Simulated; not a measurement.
# Pt5Ir, a composed functional: a self-consistent calculation at fixed positions

Program: an electronic-structure code (development build), plane waves with its own PAW datasets. The cell is a known structure type with other elements put in, then strained and with its atoms displaced. It was generated, and needn't be a real material.

## Input

Lengths are in Å, energies in eV and positions fractional. Keys for the starting density, mixing and convergence are left out.

```yaml
crystal:
  lattice:
    - [4.965754, -0.011642, -0.027423]
    - [-2.492959, 4.362772, 0.022574]
    - [-0.022174, 0.008275, 4.069228]
  atoms:
    - { symbol: Pt, position: [0.547656, 0.012364, 0.527846] }
    - { symbol: Pt, position: [0.501103, 0.506633, 0.497325] }
    - { symbol: Pt, position: [0.984461, 0.50698, 0.48061] }
    - { symbol: Pt, position: [0.371086, 0.6307, 0.0235] }
    - { symbol: Pt, position: [0.723927, 0.335272, 0.956483] }
    - { symbol: Ir, position: [0.065113, 0.000458, 0.0895] }
kpoints:
  mp_grid: { grid: [4, 4, 5], shift: [0.0, 0.0, 0.0] }
magnetization:
  spin_polarized: false
scf:
  occupations: { method: fermi_dirac }
  lower_state_search: "off"
hamiltonian:
  pseudopotentials: { kind: paw }
  xc: { exchange: r2scan, correlation: pbesol }
basis:
  ecutwfc: 500
```

## Result

- Free energy: -74705.0919 eV per cell, -12450.8487 eV per atom (its zero depends on the PAW datasets)
- Energy extrapolated to zero smearing: -74704.9695 eV per cell
- Valence electrons: 107
- k-points at the start of the run: 42
- Spin: not polarised

Electrons near each atom are the smooth valence density's integral over a sphere (radii in Å: Pt 1.40, Ir 1.40). The spheres may overlap, only waves up to 11 Å⁻¹ are summed, and the values aren't ionic charges.

| Atom | Electrons |
|---|---|
| Pt 1 | 17.81 |
| Pt 2 | 18.01 |
| Pt 3 | 18.00 |
| Pt 4 | 17.75 |
| Pt 5 | 17.92 |
| Ir 6 | 15.73 |

Long-wave Fourier components of the smooth valence density, as its integral over the cell times exp(-iG·r), in electrons:

| h k l | d, Å | Re | Im |
|---|---|---|---|
| 0 1 0 | 4.357 | -17.5 | -1.72 |
| 1 -1 0 | 4.323 | -12.9 | 1.37 |
| 1 0 0 | 4.306 | -13.2 | 4.02 |
| 0 0 1 | 4.069 | -3.25 | -4.52 |
| 1 -1 -1 | 2.980 | 8.40 | 7.17 |
| 0 1 1 | 2.980 | 10.5 | -3.54 |
| 1 0 -1 | 2.969 | 15.4 | 2.04 |
| 0 1 -1 | 2.968 | 2.74 | 1.07 |
| 1 0 1 | 2.946 | 2.26 | -12.1 |
| 1 -1 1 | 2.946 | 9.93 | -8.17 |
| 1 -2 0 | 2.512 | 13.8 | -9.70 |
| 1 1 0 | 2.502 | 16.3 | -4.28 |
| 2 -1 0 | 2.483 | 9.15 | -24.1 |
| 0 2 0 | 2.178 | 24.7 | -3.34 |

This state isn't known to be the ground state.
